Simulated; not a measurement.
# Si2C6B, a composed functional: a self-consistent calculation at fixed positions

Program: an electronic-structure code (development build), plane waves with its own PAW datasets. The cell is a known structure type with other elements put in, at an estimated volume. It was generated, and needn't be a real material.

## Input

Lengths are in Å, energies in eV and positions fractional. Keys for the starting density, mixing and convergence are left out.

```yaml
crystal:
  lattice:
    - [2.96321, 5.132429, 0.0]
    - [-2.96321, 5.132429, 0.0]
    - [0.0, 0.0, 2.908281]
  atoms:
    - { symbol: Si, position: [0.3333, 0.3334, 0.5] }
    - { symbol: Si, position: [0.6667, 0.6666, 0.5] }
    - { symbol: C, position: [0.5996, 0.4004, 0.0] }
    - { symbol: C, position: [0.4004, 0.0, 0.0] }
    - { symbol: C, position: [0.0, 0.5996, 0.0] }
    - { symbol: C, position: [0.2418, 0.7582, 0.5] }
    - { symbol: C, position: [0.7582, 0.0, 0.5] }
    - { symbol: C, position: [0.0, 0.2418, 0.5] }
    - { symbol: B, position: [0.0, 0.0, 0.0] }
kpoints:
  mp_grid: { grid: [4, 4, 6], shift: [0.0, 0.0, 0.0] }
magnetization:
  spin_polarized: false
scf:
  occupations: { method: fermi_dirac, width: 0.1291 }
  lower_state_search: "off"
hamiltonian:
  pseudopotentials: { kind: paw }
  xc: { exchange: rpw86, correlation: pbe }
basis:
  ecutwfc: 420
```

## Result

- Free energy: -2955.5970 eV per cell, -328.3997 eV per atom (its zero depends on the PAW datasets)
- Energy extrapolated to zero smearing: -2955.4885 eV per cell
- Valence electrons: 35
- k-points at the start of the run: 28
- Spin: not polarised

Electrons near each atom are the smooth valence density's integral over a sphere (radii in Å: Si 1.40, C 1.06, B 1.15). The spheres may overlap, only waves up to 11 Å⁻¹ are summed, and the values aren't ionic charges.

| Atom | Electrons |
|---|---|
| Si 1 | 3.40 |
| Si 2 | 3.40 |
| C 3 | 3.35 |
| C 4 | 3.35 |
| C 5 | 3.35 |
| C 6 | 3.35 |
| C 7 | 3.35 |
| C 8 | 3.35 |
| B 9 | 2.54 |

Long-wave Fourier components of the smooth valence density, as its integral over the cell times exp(-iG·r), in electrons:

| h k l | d, Å | Re | Im |
|---|---|---|---|
| 0 1 0 | 5.132 | 1.24 | 0.00 |
| 1 1 0 | 5.132 | 1.25 | 0.00 |
| 1 0 0 | 5.132 | 1.25 | 0.00 |
| 1 2 0 | 2.963 | -1.77 | -0.51 |
| 1 -1 0 | 2.963 | -1.77 | -0.51 |
| 2 1 0 | 2.963 | -1.77 | 0.51 |
| 0 0 1 | 2.908 | -0.58 | 0.00 |
| 0 2 0 | 2.566 | 1.59 | 0.00 |
| 2 2 0 | 2.566 | 1.59 | 0.00 |
| 2 0 0 | 2.566 | 1.59 | 0.00 |
| 0 1 1 | 2.530 | -1.72 | 0.00 |
| 0 1 -1 | 2.530 | -1.72 | 0.00 |
| 1 0 1 | 2.530 | -1.72 | 0.00 |
| 1 0 -1 | 2.530 | -1.72 | 0.00 |

This state isn't known to be the ground state.
